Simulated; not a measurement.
# OGa2, a composed functional: a self-consistent calculation at fixed positions

Program: an electronic-structure code (development build), plane waves with its own PAW datasets. The cell is a known structure type with other elements put in, at an estimated volume. It was generated, and needn't be a real material.

## Input

Lengths are in Å, energies in eV and positions fractional. Keys for the starting density, mixing and convergence are left out.

```yaml
crystal:
  lattice:
    - [1.635537, 2.832833, 0.0]
    - [-1.635537, 2.832833, 0.0]
    - [0.0, 0.0, 4.054296]
  atoms:
    - { symbol: O, position: [0.0, 0.0, 0.0] }
    - { symbol: Ga, position: [0.3333, 0.3334, 0.5] }
    - { symbol: Ga, position: [0.6666, 0.6667, 0.5] }
kpoints:
  mp_grid: { grid: [4, 4, 3], shift: [0, 0, 0] }
magnetization:
  spin_polarized: false
scf:
  occupations: { method: fermi_dirac }
hamiltonian:
  pseudopotentials: { kind: paw }
  xc:
    exchange: hjs_pbesol
    correlation: pbesol
    exx: { coeff: 0.179, omega: 0.159 }
basis:
  ecutwfc: 420
```

## Result

The hybrid ran on the mesh above. Its free energy and density were then corrected to a 6×6×5 mesh, by adding the change that a PBEsol run showed between the two meshes.

- Free energy: -8054.9323 eV per cell, -2684.9774 eV per atom (its zero depends on the PAW datasets)
- Valence electrons: 32
- k-points at the start of the run: 14
- Spin: not polarised

Electrons near each atom are the smooth valence density's integral over a sphere (radii in Å: O 0.95, Ga 1.40). The spheres may overlap, only waves up to 11 Å⁻¹ are summed, and the values aren't ionic charges.

| Atom | Electrons |
|---|---|
| O 1 | 5.38 |
| Ga 2 | 13.66 |
| Ga 3 | 13.66 |

Long-wave Fourier components of the smooth valence density, as its integral over the cell times exp(-iG·r), in electrons:

| h k l | d, Å | Re | Im |
|---|---|---|---|
| 0 0 1 | 4.054 | -15.6 | 0.00 |
| 0 1 0 | 2.833 | -4.49 | 0.00 |
| 1 0 0 | 2.833 | -4.49 | 0.00 |
| 1 1 0 | 2.833 | -4.48 | 0.00 |
| 0 1 1 | 2.322 | 11.3 | 0.00 |
| 0 1 -1 | 2.322 | 11.3 | 0.00 |
| 1 0 1 | 2.322 | 11.3 | 0.00 |
| 1 0 -1 | 2.322 | 11.3 | 0.00 |
| 1 1 1 | 2.322 | 11.3 | 0.00 |
| 1 1 -1 | 2.322 | 11.3 | 0.00 |
| 0 0 2 | 2.027 | 17.4 | 0.00 |
| 0 1 2 | 1.649 | -3.84 | 0.00 |
| 0 1 -2 | 1.649 | -3.84 | 0.00 |
| 1 0 2 | 1.649 | -3.84 | 0.00 |

This state isn't known to be the ground state.
